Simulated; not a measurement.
# VBa2O4, PBEsol with spin-orbit coupling: a self-consistent calculation at fixed positions

Program: an electronic-structure code (development build), plane waves with its own PAW datasets. The cell is a known structure type with other elements put in, at an estimated volume. It was generated, and needn't be a real material.

## Input

Lengths are in Å, energies in eV and positions fractional. Keys for the starting density, mixing and convergence are left out.

```yaml
crystal:
  lattice:
    - [0.0, 3.97252691, 0.0]
    - [3.97252691, 0.0, 0.0]
    - [1.98626345, 1.98626345, -6.38201326]
  atoms:
    - { symbol: V, position: [0.0, 0.0, 0.0], spin: 2, spin_axis: [0.28486, 0.28486, -0.91527] }
    - { symbol: Ba, position: [0.355, 0.355, 0.29] }
    - { symbol: Ba, position: [0.645, 0.645, 0.71] }
    - { symbol: O, position: [0.0, 0.5, 0.0] }
    - { symbol: O, position: [0.5, 0.0, 0.0] }
    - { symbol: O, position: [0.155, 0.155, 0.69] }
    - { symbol: O, position: [0.845, 0.845, 0.31] }
kpoints:
  mp_grid: { grid: [5, 5, 3], shift: [0.0, 0.0, 0.5] }
magnetization:
  noncollinear: true
  spin_orbit: true
scf:
  occupations: { method: fermi_dirac }
hamiltonian:
  pseudopotentials: { kind: paw_fr }
  xc: pbesol
basis:
  ecutwfc: 420
```

## Result

- Free energy: -16872.4306 eV per cell, -2410.3472 eV per atom (its zero depends on the PAW datasets)
- Energy extrapolated to zero smearing: -16872.3881 eV per cell
- Valence electrons: 57
- k-points at the start of the run: 24
- Spin: spinor wavefunctions
- Total spin moment of the cell: about (0.2, 0.2, -0.8) μB

Electrons near each atom are the smooth valence density's integral over a sphere (radii in Å: V 1.40, Ba 1.40, O 0.95). The spheres may overlap, only waves up to 11 Å⁻¹ are summed, and the values aren't ionic charges. The spin moments are the program's own, under a smooth weight round each atom that overlaps its neighbours', so an atom can show some of a neighbour's spin and they needn't add up to the total.

| Atom | Electrons | Spin moment (x, y, z), μB |
|---|---|---|
| V 1 | 13.02 | 0.21, 0.21, -0.69 |
| Ba 2 | 7.47 | 0.00, 0.00, 0.00 |
| Ba 3 | 7.47 | 0.00, 0.00, 0.00 |
| O 4 | 5.68 | 0.02, 0.02, -0.06 |
| O 5 | 5.68 | 0.02, 0.02, -0.06 |
| O 6 | 5.63 | 0.01, 0.01, -0.04 |
| O 7 | 5.63 | 0.01, 0.01, -0.04 |

Long-wave Fourier components of the smooth valence density, as the integral over the cell of the density times exp(-iG·r), in electrons:

| h k l | d, Å | Re | Im |
|---|---|---|---|
| 0 0 1 | 6.382 | 14.9 | 0.00 |
| 0 1 0 | 3.793 | 9.10 | 0.00 |
| 1 0 0 | 3.793 | 9.10 | 0.00 |
| 0 1 1 | 3.793 | 9.10 | 0.00 |
| 1 0 1 | 3.793 | 9.10 | 0.00 |
| 0 0 2 | 3.191 | 4.13 | 0.00 |
| 0 1 -1 | 2.904 | 5.27 | 0.00 |
| 1 0 -1 | 2.904 | 5.27 | 0.00 |
| 0 1 2 | 2.904 | 5.27 | 0.00 |
| 1 0 2 | 2.904 | 5.27 | 0.00 |
| 1 1 1 | 2.809 | 14.0 | 0.00 |
| 1 -1 0 | 2.809 | 14.0 | 0.00 |
| 1 1 0 | 2.571 | -5.01 | 0.00 |
| 1 -1 1 | 2.571 | -5.01 | 0.00 |

This state isn't known to be the ground state.
